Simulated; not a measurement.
# Yb4Ni2O8, PBE +U: a self-consistent calculation at fixed positions

Program: an electronic-structure code (development build), plane waves with its own PAW datasets. The cell is a known structure type with other elements put in, at an estimated volume. It was generated, and needn't be a real material.

## Input

Lengths are in Å, energies in eV and positions fractional. Keys for the starting density, mixing and convergence are left out.

```yaml
crystal:
  lattice:
    - [-5.174473, 0.0, 0.0]
    - [0.0, -5.207537, 0.0]
    - [2.587237, 0.0, 5.950104]
  atoms:
    - { symbol: Yb, position: [0.3657, 0.012, 0.7314], spin: 1.0 }
    - { symbol: Yb, position: [0.8657, 0.488, 0.7314], spin: 1.0 }
    - { symbol: Yb, position: [0.6343, 0.988, 0.2686], spin: 1.0 }
    - { symbol: Yb, position: [0.1343, 0.512, 0.2686], spin: 1.0 }
    - { symbol: Ni, position: [0.0, 0.0, 0.0], spin: -2.0 }
    - { symbol: Ni, position: [0.5, 0.5, 0.0], spin: -2.0 }
    - { symbol: O, position: [0.734, 0.75, 0.968] }
    - { symbol: O, position: [0.766, 0.25, 0.032] }
    - { symbol: O, position: [0.266, 0.25, 0.032] }
    - { symbol: O, position: [0.234, 0.75, 0.968] }
    - { symbol: O, position: [0.179, 0.947, 0.358] }
    - { symbol: O, position: [0.679, 0.553, 0.358] }
    - { symbol: O, position: [0.821, 0.053, 0.642] }
    - { symbol: O, position: [0.321, 0.447, 0.642] }
kpoints:
  mp_grid: { grid: [4, 4, 3], shift: [0.5, 0.5, 0.5] }
magnetization:
  spin_polarized: true
scf:
  occupations: { method: fermi_dirac, width: 0.0955 }
hamiltonian:
  pseudopotentials: { kind: paw }
  xc: pbe
  hubbard:
    sites:
      - { species: Ni, l: d, u_eff: 6.38 }
      - { species: Yb, l: f, u_eff: 6.02 }
    projectors: all-electron-ortho-atomic
basis:
  ecutwfc: 420
```

## Result

- Free energy: -71403.0880 eV per cell, -5100.2206 eV per atom (its zero depends on the PAW datasets)
- Energy extrapolated to zero smearing: -71402.9928 eV per cell
- Valence electrons: 180
- k-points at the start of the run: 24 (the crystal's symmetry wasn't imposed)
- Spin: collinear
- Total spin moment of the cell: about 0.0 μB

Electrons near each atom are the smooth valence density's integral over a sphere (radii in Å: Yb 1.40, Ni 1.38, O 0.95). The spheres may overlap, only waves up to 11 Å⁻¹ are summed, and the values aren't ionic charges. The spin moments are the program's own, from other spheres that don't overlap.

| Atom | Electrons | Spin moment, μB |
|---|---|---|
| Yb 1 | 22.01 | 0.81 |
| Yb 2 | 22.01 | 0.81 |
| Yb 3 | 22.01 | 0.81 |
| Yb 4 | 22.01 | 0.81 |
| Ni 5 | 18.93 | -1.46 |
| Ni 6 | 18.93 | -1.46 |
| O 7 | 5.84 | 0.01 |
| O 8 | 5.84 | 0.01 |
| O 9 | 5.84 | 0.01 |
| O 10 | 5.84 | 0.01 |
| O 11 | 5.66 | -0.04 |
| O 12 | 5.66 | -0.04 |
| O 13 | 5.66 | -0.04 |
| O 14 | 5.66 | -0.04 |

Long-wave Fourier components of the smooth valence density, as its integral over the cell times exp(-iG·r), in electrons:

| h k l | d, Å | Re | Im |
|---|---|---|---|
| 0 0 1 | 5.950 | 30.9 | 0.00 |
| 0 1 1 | 3.919 | 6.79 | 0.00 |
| 0 1 -1 | 3.919 | -6.79 | 0.00 |
| 1 1 -1 | 3.507 | -10.2 | 0.00 |
| 1 -1 -1 | 3.507 | -10.2 | 0.00 |
| 1 1 0 | 3.507 | -10.2 | 0.00 |
| 1 -1 0 | 3.507 | -10.2 | 0.00 |
| 0 0 2 | 2.975 | -23.5 | 0.00 |
| 1 1 -2 | 2.694 | 59.8 | -0.01 |
| 1 -1 -2 | 2.694 | 59.8 | -0.01 |
| 1 1 1 | 2.694 | 59.8 | -0.01 |
| 1 -1 1 | 2.694 | 59.8 | -0.01 |
| 0 2 0 | 2.604 | 80.4 | 0.00 |
| 2 0 -1 | 2.587 | 84.3 | -0.02 |

This state isn't known to be the ground state.
